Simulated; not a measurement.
# Cs2Au2Cl6, Hartree-Fock: a self-consistent calculation at fixed positions

Program: an electronic-structure code (development build), plane waves with its own PAW datasets. The cell is strained, with displaced atoms. It was generated, and needn't be a real material.

## Input

Lengths are in Å, energies in eV and positions fractional. Keys for the starting density, mixing and convergence are left out.

```yaml
crystal:
  lattice:
    - [-0.193579, 5.291523, 5.244357]
    - [5.038352, -0.187787, 5.238565]
    - [5.082769, 5.330147, -0.232203]
  atoms:
    - { symbol: Cs, position: [0.247684, 0.266962, 0.240786] }
    - { symbol: Cs, position: [0.729238, 0.776068, 0.744419] }
    - { symbol: Au, position: [0.523646, 0.500622, 0.478645] }
    - { symbol: Au, position: [0.995693, 0.94538, 0.023471] }
    - { symbol: Cl, position: [0.757297, 0.233721, 0.256059] }
    - { symbol: Cl, position: [0.242334, 0.758076, 0.251813] }
    - { symbol: Cl, position: [0.219036, 0.731074, 0.778573] }
    - { symbol: Cl, position: [0.773336, 0.226101, 0.759473] }
    - { symbol: Cl, position: [0.229534, 0.227768, 0.771887] }
    - { symbol: Cl, position: [0.760055, 0.750555, 0.243244] }
kpoints:
  mp_grid: { grid: [2, 2, 2], shift: [0, 0, 0] }
magnetization:
  spin_polarized: false
scf:
  occupations: { method: gaussian, width: 0.0903 }
hamiltonian:
  pseudopotentials: { kind: paw }
  xc: hf
basis:
  ecutwfc: 420
```

## Result

The hybrid ran on the mesh above. Its free energy and density were then corrected to a 3×3×3 mesh, by adding the change that a PBE run showed between the two meshes.

- Free energy: -43645.4535 eV per cell, -4364.5453 eV per atom (its zero depends on the PAW datasets)
- Valence electrons: 98
- k-points at the start of the run: 8
- Spin: not polarised

Electrons near each atom are the smooth valence density's integral over a sphere (radii in Å: Cs 1.40, Au 1.40, Cl 1.28). The spheres may overlap, only waves up to 11 Å⁻¹ are summed, and the values aren't ionic charges.

| Atom | Electrons |
|---|---|
| Cs 1 | 6.66 |
| Cs 2 | 6.66 |
| Au 3 | 17.61 |
| Au 4 | 17.53 |
| Cl 5 | 6.24 |
| Cl 6 | 6.29 |
| Cl 7 | 6.23 |
| Cl 8 | 6.27 |
| Cl 9 | 6.19 |
| Cl 10 | 6.29 |

Long-wave Fourier components of the smooth valence density, as the integral over the cell of the density times exp(-iG·r), in electrons:

| h k l | d, Å | Re | Im |
|---|---|---|---|
| 0 0 1 | 6.240 | 2.19 | -4.71 |
| 1 0 0 | 6.189 | 3.03 | 2.91 |
| 0 1 0 | 6.168 | 1.23 | 5.42 |
| 1 1 1 | 5.888 | 0.14 | 3.71 |
| 1 0 1 | 5.399 | 31.0 | -3.16 |
| 1 1 0 | 5.350 | 29.9 | 4.99 |
| 0 1 1 | 5.152 | 30.7 | 6.54 |
| 0 1 -1 | 3.885 | 25.2 | 3.08 |
| 1 0 -1 | 3.800 | 26.8 | -3.79 |
| 1 -1 0 | 3.784 | 25.9 | -3.56 |
| 2 1 1 | 3.721 | 25.7 | 2.87 |
| 1 1 2 | 3.673 | 26.0 | 3.86 |
| 1 2 1 | 3.628 | 24.4 | 3.08 |
| 1 -1 1 | 3.291 | -3.04 | -5.33 |

This state isn't known to be the ground state.
